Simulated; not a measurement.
# GeCd2OsO6, a composed functional: a self-consistent calculation at fixed positions

Program: an electronic-structure code (development build), plane waves with its own PAW datasets. The cell is a known structure type with other elements put in, at an estimated volume. It was generated, and needn't be a real material.

## Input

Lengths are in Å, energies in eV and positions fractional. Keys for the starting density, mixing and convergence are left out.

```yaml
crystal:
  lattice:
    - [0.0, 3.836847, 3.836847]
    - [3.836847, 0.0, 3.836847]
    - [3.836847, 3.836847, 0.0]
  atoms:
    - { symbol: Ge, position: [0.5, 0.5, 0.5] }
    - { symbol: Cd, position: [0.25, 0.25, 0.25] }
    - { symbol: Cd, position: [0.75, 0.75, 0.75] }
    - { symbol: Os, position: [0.0, 0.0, 0.0] }
    - { symbol: O, position: [0.767, 0.233, 0.233] }
    - { symbol: O, position: [0.233, 0.767, 0.233] }
    - { symbol: O, position: [0.233, 0.767, 0.767] }
    - { symbol: O, position: [0.767, 0.233, 0.767] }
    - { symbol: O, position: [0.233, 0.233, 0.767] }
    - { symbol: O, position: [0.767, 0.767, 0.233] }
kpoints:
  mp_grid: { grid: [2, 2, 2], shift: [0, 0, 0] }
magnetization:
  spin_polarized: false
scf:
  occupations: { method: fermi_dirac }
hamiltonian:
  pseudopotentials: { kind: paw }
  xc:
    exchange: pbe
    correlation: pbe
    exx: { coeff: 0.342, omega: 0.161 }
basis:
  ecutwfc: 420
```

## Result

The hybrid ran on the mesh above. Its free energy and density were then corrected to a 4×4×4 mesh, by adding the change that a PBE run showed between the two meshes.

- Free energy: -35593.2940 eV per cell, -3559.3294 eV per atom (its zero depends on the PAW datasets)
- Valence electrons: 106
- k-points at the start of the run: 3
- Spin: not polarised

Electrons near each atom are the smooth valence density's integral over a sphere (radii in Å: Ge 1.40, Cd 1.40, Os 1.40, O 0.95). The spheres may overlap, only waves up to 11 Å⁻¹ are summed, and the values aren't ionic charges.

| Atom | Electrons |
|---|---|
| Ge 1 | 13.23 |
| Cd 2 | 18.37 |
| Cd 3 | 18.37 |
| Os 4 | 17.50 |
| O 5 | 5.87 |
| O 6 | 5.87 |
| O 7 | 5.87 |
| O 8 | 5.87 |
| O 9 | 5.87 |
| O 10 | 5.87 |

Long-wave Fourier components of the smooth valence density, as its integral over the cell times exp(-iG·r), in electrons:

| h k l | d, Å | Re | Im |
|---|---|---|---|
| 0 0 1 | 4.430 | 3.92 | 0.00 |
| 0 1 0 | 4.430 | 3.92 | 0.00 |
| 1 0 0 | 4.430 | 3.92 | 0.00 |
| 1 1 1 | 4.430 | 3.92 | 0.00 |
| 0 1 1 | 3.837 | 1.10 | 0.00 |
| 1 0 1 | 3.837 | 1.10 | 0.00 |
| 1 1 0 | 3.837 | 1.10 | 0.00 |
| 0 1 -1 | 2.713 | 33.9 | 0.00 |
| 1 0 -1 | 2.713 | 33.9 | 0.00 |
| 1 1 2 | 2.713 | 33.9 | 0.00 |
| 1 2 1 | 2.713 | 33.9 | 0.00 |
| 1 -1 0 | 2.713 | 33.9 | 0.00 |
| 2 1 1 | 2.713 | 33.9 | 0.00 |
| 0 1 2 | 2.314 | -2.35 | 0.00 |

This state isn't known to be the ground state.
